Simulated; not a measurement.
# Ni3Mo, a composed functional: a self-consistent calculation at fixed positions

Program: an electronic-structure code (development build), plane waves with its own PAW datasets. The cell is a known structure type with other elements put in, then strained and with its atoms displaced. It was generated, and needn't be a real material.

## Input

Lengths are in Å, energies in eV and positions fractional. Keys for the starting density, mixing and convergence are left out.

```yaml
crystal:
  lattice:
    - [3.579003, -0.153966, -0.051017]
    - [-0.153966, 3.703009, -0.04971]
    - [-0.051017, -0.04971, 3.629027]
  atoms:
    - { symbol: Ni, position: [0.98469, 0.454661, 0.466663] }
    - { symbol: Ni, position: [0.476537, 0.965652, 0.482284] }
    - { symbol: Ni, position: [0.504163, 0.553681, 0.012081] }
    - { symbol: Mo, position: [0.035657, 0.983576, 0.988927] }
kpoints:
  mp_grid: { grid: [5, 5, 5], shift: [0.0, 0.0, 0.0] }
magnetization:
  spin_polarized: false
scf:
  occupations: { method: fermi_dirac, width: 0.051 }
  lower_state_search: "off"
hamiltonian:
  pseudopotentials: { kind: paw }
  xc: { exchange: { rpw86: 0.89, b88: 0.11 }, correlation: pbe }
basis:
  ecutwfc: 420
```

## Result

- Free energy: -22587.8210 eV per cell, -5646.9552 eV per atom (its zero depends on the PAW datasets)
- Energy extrapolated to zero smearing: -22587.7850 eV per cell
- Valence electrons: 68
- k-points at the start of the run: 63
- Spin: not polarised

Electrons near each atom are the smooth valence density's integral over a sphere (radii in Å: Ni 1.38, Mo 1.40). The spheres may overlap, only waves up to 11 Å⁻¹ are summed, and the values aren't ionic charges.

| Atom | Electrons |
|---|---|
| Ni 1 | 18.01 |
| Ni 2 | 18.14 |
| Ni 3 | 18.13 |
| Mo 4 | 12.91 |

Long-wave Fourier components of the smooth valence density, as the integral over the cell of the density times exp(-iG·r), in electrons:

| h k l | d, Å | Re | Im |
|---|---|---|---|
| 0 1 0 | 3.692 | -4.54 | 4.89 |
| 0 0 1 | 3.627 | -5.26 | -5.21 |
| 1 0 0 | 3.568 | -5.77 | -2.39 |
| 1 -1 0 | 2.682 | -6.81 | 5.04 |
| 0 1 -1 | 2.626 | -5.62 | 3.19 |
| 1 0 -1 | 2.583 | -6.29 | -0.59 |
| 0 1 1 | 2.551 | -5.98 | 8.05 |
| 1 0 1 | 2.506 | -5.97 | -0.26 |
| 1 1 0 | 2.463 | -5.32 | -14.0 |
| 1 -1 -1 | 2.158 | 35.9 | -4.00 |
| 1 -1 1 | 2.155 | 37.7 | 2.05 |
| 1 1 -1 | 2.077 | 35.9 | 0.58 |
| 1 1 1 | 2.001 | 31.7 | 5.92 |
| 0 2 0 | 1.846 | 28.2 | 4.01 |

This state isn't known to be the ground state. Spin polarisation was switched off, and a magnetic state may lie much lower.
